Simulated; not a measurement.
# F6MnRb2Na, PBE: a self-consistent calculation at fixed positions

Program: an electronic-structure code (development build), plane waves with its own PAW datasets. The cell matches entry 1532271 of the Crystallography Open Database, at 1.002 times its volume per atom.

## Input

Lengths are in Å, energies in eV and positions fractional. Keys for the starting density, mixing and convergence are left out.

```yaml
crystal:
  lattice:
    - [0.0, 5.919271, 0.0]
    - [5.919271, 0.0, 0.0]
    - [2.959635, 2.959635, -4.333126]
  atoms:
    - { symbol: F, position: [0.231, 0.231, 0.538] }
    - { symbol: F, position: [0.769, 0.769, 0.462] }
    - { symbol: Mn, position: [0.0, 0.0, 0.0] }
    - { symbol: Rb, position: [0.75, 0.25, 0.5] }
    - { symbol: Rb, position: [0.25, 0.75, 0.5] }
    - { symbol: F, position: [0.221, 0.221, 0.0] }
    - { symbol: F, position: [0.221, 0.779, 0.0] }
    - { symbol: F, position: [0.779, 0.779, 0.0] }
    - { symbol: F, position: [0.779, 0.221, 0.0] }
    - { symbol: Na, position: [0.5, 0.5, 0.0] }
kpoints:
  mp_grid: { grid: [4, 4, 4], shift: [0.0, 0.0, 0.0] }
magnetization:
  spin_polarized: false
scf:
  occupations: { method: fermi_dirac }
  lower_state_search: "off"
hamiltonian:
  pseudopotentials: { kind: paw }
  xc: pbe
basis:
  ecutwfc: 420
```

## Result

- Free energy: -16779.0130 eV per cell, -1677.9013 eV per atom (its zero depends on the PAW datasets)
- Energy extrapolated to zero smearing: -16778.8266 eV per cell
- Valence electrons: 84
- k-points at the start of the run: 13
- Spin: not polarised

Electrons near each atom are the smooth valence density's integral over a sphere (radii in Å: F 0.96, Mn 1.40, Rb 1.40, Na 1.40). The spheres may overlap, only waves up to 11 Å⁻¹ are summed, and the values aren't ionic charges.

| Atom | Electrons |
|---|---|
| F 1 | 6.70 |
| F 2 | 6.70 |
| Mn 3 | 15.71 |
| Rb 4 | 7.47 |
| Rb 5 | 7.47 |
| F 6 | 6.73 |
| F 7 | 6.73 |
| F 8 | 6.73 |
| F 9 | 6.73 |
| Na 10 | 8.35 |

Long-wave Fourier components of the smooth valence density, as the integral over the cell of the density times exp(-iG·r), in electrons:

| h k l | d, Å | Re | Im |
|---|---|---|---|
| 0 1 0 | 4.888 | 11.1 | 0.00 |
| 1 0 0 | 4.888 | 11.1 | 0.00 |
| 0 1 1 | 4.888 | 11.1 | 0.00 |
| 1 0 1 | 4.888 | 11.1 | 0.00 |
| 0 0 1 | 4.333 | 20.6 | 0.00 |
| 1 1 1 | 4.186 | 21.1 | 0.00 |
| 1 -1 0 | 4.186 | 21.1 | 0.00 |
| 1 1 0 | 3.010 | 15.3 | 0.00 |
| 1 -1 -1 | 3.010 | 15.3 | 0.00 |
| 1 1 2 | 3.010 | 15.3 | 0.00 |
| 1 -1 1 | 3.010 | 15.3 | 0.00 |
| 0 2 1 | 2.960 | 15.5 | 0.00 |
| 2 0 1 | 2.960 | 15.5 | 0.00 |
| 1 0 -1 | 2.596 | 3.21 | 0.00 |

This state isn't known to be the ground state. Spin polarisation was switched off, and a magnetic state may lie much lower.
